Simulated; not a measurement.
# AsF5Cu, r2SCAN: a self-consistent calculation at fixed positions

Program: an electronic-structure code (development build), plane waves with its own PAW datasets. The cell is a known structure type with other elements put in, then strained and with its atoms displaced. It was generated, and needn't be a real material.

## Input

Lengths are in Å, energies in eV and positions fractional. Keys for the starting density, mixing and convergence are left out.

```yaml
crystal:
  lattice:
    - [5.547038, -0.008965, 0.081987]
    - [0.024152, 4.967684, 0.007239]
    - [-0.512844, -1.1091, 3.450612]
  atoms:
    - { symbol: As, position: [0.013207, 0.988605, 0.950073] }
    - { symbol: F, position: [0.138718, 0.270069, 0.814113] }
    - { symbol: F, position: [0.961408, 0.784019, 0.222388] }
    - { symbol: F, position: [0.514515, 0.558301, 0.474523] }
    - { symbol: F, position: [0.698304, 0.15035, 0.84325] }
    - { symbol: F, position: [0.294224, 0.831564, 0.134582] }
    - { symbol: Cu, position: [0.509084, 0.472985, 0.929307] }
kpoints:
  mp_grid: { grid: [4, 4, 5], shift: [0.5, 0.0, 0.5] }
magnetization:
  spin_polarized: false
scf:
  occupations: { method: fermi_dirac }
  lower_state_search: "off"
hamiltonian:
  pseudopotentials: { kind: paw }
  xc: r2scan
basis:
  ecutwfc: 500
```

## Result

- Free energy: -15540.2583 eV per cell, -2220.0369 eV per atom (its zero depends on the PAW datasets)
- Energy extrapolated to zero smearing: -15540.2244 eV per cell
- Valence electrons: 69
- k-points at the start of the run: 40
- Spin: not polarised

Electrons near each atom are the smooth valence density's integral over a sphere (radii in Å: As 1.40, F 0.96, Cu 1.40). The spheres may overlap, only waves up to 11 Å⁻¹ are summed, and the values aren't ionic charges.

| Atom | Electrons |
|---|---|
| As 1 | 15.30 |
| F 2 | 6.77 |
| F 3 | 6.85 |
| F 4 | 6.75 |
| F 5 | 6.74 |
| F 6 | 6.76 |
| Cu 7 | 18.91 |

Long-wave Fourier components of the smooth valence density, as its integral over the cell times exp(-iG·r), in electrons:

| h k l | d, Å | Re | Im |
|---|---|---|---|
| 1 0 0 | 5.500 | -4.45 | -2.98 |
| 0 1 0 | 4.732 | -2.87 | 0.73 |
| 1 -1 0 | 3.654 | 26.8 | -4.17 |
| 1 1 0 | 3.524 | 33.7 | 2.34 |
| 0 0 1 | 3.459 | 28.4 | 9.13 |
| 0 1 -1 | 3.314 | -14.2 | -0.75 |
| 1 0 -1 | 3.118 | 5.33 | 1.94 |
| 1 1 -1 | 2.973 | 19.3 | -0.76 |
| 1 0 1 | 2.770 | -1.20 | -6.81 |
| 2 0 0 | 2.750 | 23.2 | -7.12 |
| 1 -1 1 | 2.721 | 3.28 | 3.70 |
| 0 1 1 | 2.459 | 20.5 | -6.67 |
| 2 -1 0 | 2.417 | -0.75 | -3.04 |
| 0 2 0 | 2.366 | 11.2 | 5.15 |

This state isn't known to be the ground state.
